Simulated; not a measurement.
# Cr2Li2F6, r2SCAN +U: a self-consistent calculation at fixed positions

Program: an electronic-structure code (development build), plane waves with its own PAW datasets. The cell is a known structure type with other elements put in, at an estimated volume. It was generated, and needn't be a real material.

## Input

Lengths are in Å, energies in eV and positions fractional. Keys for the starting density, mixing and convergence are left out.

```yaml
crystal:
  lattice:
    - [2.90601486, 0.0, 0.0]
    - [1.45300693, -4.82196583, 0.0]
    - [0.0, 0.0, -7.09265544]
  atoms:
    - { symbol: Cr, position: [0.0, 0.0, 0.0], spin: 3.0 }
    - { symbol: Cr, position: [0.0, 0.0, 0.5], spin: 3.0 }
    - { symbol: Li, position: [0.254, 0.492, 0.75] }
    - { symbol: Li, position: [0.746, 0.508, 0.25] }
    - { symbol: F, position: [0.9276, 0.1448, 0.75] }
    - { symbol: F, position: [0.0724, 0.8552, 0.25] }
    - { symbol: F, position: [0.6273, 0.7454, 0.9424] }
    - { symbol: F, position: [0.3727, 0.2546, 0.4424] }
    - { symbol: F, position: [0.3727, 0.2546, 0.0576] }
    - { symbol: F, position: [0.6273, 0.7454, 0.5576] }
kpoints:
  mp_grid: { grid: [6, 4, 3], shift: [0.0, 0.0, 0.5] }
magnetization:
  spin_polarized: true
scf:
  occupations: { method: fermi_dirac }
  lower_state_search: "off"
hamiltonian:
  pseudopotentials: { kind: paw }
  xc: r2scan
  hubbard:
    projectors: atomic
    sites: [{ species: Cr, l: d, u: 7.18, j: 0.99 }]
basis:
  ecutwfc: 500
```

## Result

- Free energy: -12036.4058 eV per cell, -1203.6406 eV per atom (its zero depends on the PAW datasets)
- Energy extrapolated to zero smearing: -12036.4058 eV per cell
- Valence electrons: 76
- k-points at the start of the run: 28
- Spin: collinear
- Total spin moment of the cell: about 8.0 μB

Electrons near each atom are the smooth valence density's integral over a sphere (radii in Å: Cr 1.40, Li 1.40, F 0.96). The spheres may overlap, only waves up to 11 Å⁻¹ are summed, and the values aren't ionic charges. The spin moments are the program's own, from other spheres that don't overlap.

| Atom | Electrons | Spin moment, μB |
|---|---|---|
| Cr 1 | 14.33 | 3.05 |
| Cr 2 | 14.33 | 3.05 |
| Li 3 | 2.58 | 0.01 |
| Li 4 | 2.58 | 0.01 |
| F 5 | 6.86 | 0.01 |
| F 6 | 6.86 | 0.01 |
| F 7 | 6.85 | 0.05 |
| F 8 | 6.85 | 0.05 |
| F 9 | 6.85 | 0.05 |
| F 10 | 6.85 | 0.05 |

Long-wave Fourier components of the smooth valence density, as its integral over the cell times exp(-iG·r), in electrons:

| h k l | d, Å | Re | Im |
|---|---|---|---|
| 0 1 0 | 4.822 | 25.8 | 0.00 |
| 0 1 1 | 3.988 | 1.14 | 0.00 |
| 0 1 -1 | 3.988 | -1.14 | 0.00 |
| 0 0 2 | 3.546 | 22.7 | 0.00 |
| 0 1 2 | 2.857 | 14.7 | 0.00 |
| 0 1 -2 | 2.857 | 14.7 | 0.00 |
| 1 0 0 | 2.782 | 12.4 | 0.00 |
| 1 1 0 | 2.782 | 12.4 | 0.00 |
| 1 0 1 | 2.590 | -6.22 | 0.00 |
| 1 0 -1 | 2.590 | 6.22 | 0.00 |
| 1 1 1 | 2.590 | 6.22 | 0.00 |
| 1 1 -1 | 2.590 | -6.22 | 0.00 |
| 0 2 0 | 2.411 | -2.25 | 0.00 |
| 0 2 1 | 2.283 | 8.85 | 0.00 |

This state isn't known to be the ground state.
